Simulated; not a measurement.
# K4Bi2Cd2, PBEsol: a self-consistent calculation at fixed positions

Program: an electronic-structure code (development build), plane waves with its own PAW datasets. The cell is disordered. It was generated, and needn't be a real material.

## Input

Lengths are in Å, energies in eV and positions fractional. Keys for the starting density, mixing and convergence are left out.

```yaml
crystal:
  lattice:
    - [6.442257, 0.992749, -0.10238]
    - [0.608056, 7.916007, 0.223477]
    - [-0.433347, -0.083181, 6.953455]
  atoms:
    - { symbol: K, position: [0.085853, 0.566779, 0.165665] }
    - { symbol: K, position: [0.859018, 0.204716, 0.922279] }
    - { symbol: K, position: [0.768176, 0.020966, 0.420038] }
    - { symbol: K, position: [0.626637, 0.520637, 0.476032] }
    - { symbol: Bi, position: [0.184392, 0.782894, 0.743497] }
    - { symbol: Bi, position: [0.354889, 0.159489, 0.725229] }
    - { symbol: Cd, position: [0.596574, 0.834455, 0.98831] }
    - { symbol: Cd, position: [0.288986, 0.917774, 0.316587] }
kpoints:
  mp_grid: { grid: [3, 3, 3], shift: [0.0, 0.0, 0.5] }
magnetization:
  spin_polarized: false
scf:
  occupations: { method: fermi_dirac }
  lower_state_search: "off"
hamiltonian:
  pseudopotentials: { kind: paw }
  xc: pbesol
basis:
  ecutwfc: 420
```

## Result

- Free energy: -46916.3341 eV per cell, -5864.5418 eV per atom (its zero depends on the PAW datasets)
- Energy extrapolated to zero smearing: -46916.2743 eV per cell
- Valence electrons: 106
- k-points at the start of the run: 14
- Spin: not polarised

Electrons near each atom are the smooth valence density's integral over a sphere (radii in Å: K 1.40, Bi 1.40, Cd 1.40). The spheres may overlap, only waves up to 11 Å⁻¹ are summed, and the values aren't ionic charges.

| Atom | Electrons |
|---|---|
| K 1 | 7.82 |
| K 2 | 7.83 |
| K 3 | 7.85 |
| K 4 | 7.81 |
| Bi 5 | 12.78 |
| Bi 6 | 12.79 |
| Cd 7 | 18.64 |
| Cd 8 | 18.64 |

Long-wave Fourier components of the smooth valence density, as its integral over the cell times exp(-iG·r), in electrons:

| h k l | d, Å | Re | Im |
|---|---|---|---|
| 0 1 0 | 7.732 | 30.9 | 22.9 |
| 0 0 1 | 6.942 | 4.66 | 2.87 |
| 1 0 0 | 6.327 | -15.2 | -14.4 |
| 1 1 0 | 5.559 | -2.97 | -16.2 |
| 0 1 1 | 5.245 | 11.3 | 7.72 |
| 0 1 -1 | 5.090 | -9.61 | 8.21 |
| 1 0 -1 | 4.884 | -2.78 | 12.6 |
| 1 0 1 | 4.493 | 1.27 | 8.01 |
| 1 1 -1 | 4.453 | -8.14 | -0.29 |
| 1 -1 0 | 4.426 | -20.2 | -3.37 |
| 1 1 1 | 4.233 | -26.0 | -1.05 |
| 1 -1 -1 | 3.867 | -9.37 | 16.8 |
| 0 2 0 | 3.866 | -2.44 | 10.7 |
| 1 2 0 | 3.696 | 4.59 | -8.40 |

This state isn't known to be the ground state.
